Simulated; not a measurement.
# LaI2, r2SCAN: a self-consistent calculation at fixed positions

Program: an electronic-structure code (development build), plane waves with its own PAW datasets. The cell is a known structure type with other elements put in, at an estimated volume. It was generated, and needn't be a real material.

## Input

Lengths are in Å, energies in eV and positions fractional. Keys for the starting density, mixing and convergence are left out.

```yaml
crystal:
  lattice:
    - [0.0, 3.683589, 3.683589]
    - [3.683589, 0.0, 3.683589]
    - [3.683589, 3.683589, 0.0]
  atoms:
    - { symbol: La, position: [0.0, 0.0, 0.0] }
    - { symbol: I, position: [0.25, 0.25, 0.25] }
    - { symbol: I, position: [0.75, 0.75, 0.75] }
kpoints:
  mp_grid: { grid: [4, 4, 4], shift: [0.0, 0.0, 0.0] }
magnetization:
  spin_polarized: false
scf:
  occupations: { method: fermi_dirac }
  lower_state_search: "off"
hamiltonian:
  pseudopotentials: { kind: paw }
  xc: r2scan
basis:
  ecutwfc: 500
```

## Result

- Free energy: -21324.4453 eV per cell, -7108.1484 eV per atom (its zero depends on the PAW datasets)
- Energy extrapolated to zero smearing: -21324.3761 eV per cell
- Valence electrons: 45
- k-points at the start of the run: 8
- Spin: not polarised

Electrons near each atom are the smooth valence density's integral over a sphere (radii in Å: La 1.40, I 1.40). The spheres may overlap, only waves up to 11 Å⁻¹ are summed, and the values aren't ionic charges.

| Atom | Electrons |
|---|---|
| La 1 | 8.28 |
| I 2 | 15.24 |
| I 3 | 15.24 |

Long-wave Fourier components of the smooth valence density, as its integral over the cell times exp(-iG·r), in electrons:

| h k l | d, Å | Re | Im |
|---|---|---|---|
| 0 0 1 | 4.253 | 6.28 | 0.00 |
| 0 1 0 | 4.253 | 6.28 | 0.00 |
| 1 0 0 | 4.253 | 6.28 | 0.00 |
| 1 1 1 | 4.253 | 6.28 | 0.00 |
| 0 1 1 | 3.684 | -18.3 | 0.00 |
| 1 0 1 | 3.684 | -18.3 | 0.00 |
| 1 1 0 | 3.684 | -18.3 | 0.00 |
| 1 2 1 | 2.605 | 20.8 | 0.00 |
| 2 1 1 | 2.605 | 20.8 | 0.00 |
| 0 1 -1 | 2.605 | 20.8 | 0.00 |
| 1 0 -1 | 2.605 | 20.8 | 0.00 |
| 1 1 2 | 2.605 | 20.8 | 0.00 |
| 1 -1 0 | 2.605 | 20.8 | 0.00 |
| 0 1 2 | 2.221 | 1.99 | 0.00 |

This state isn't known to be the ground state.
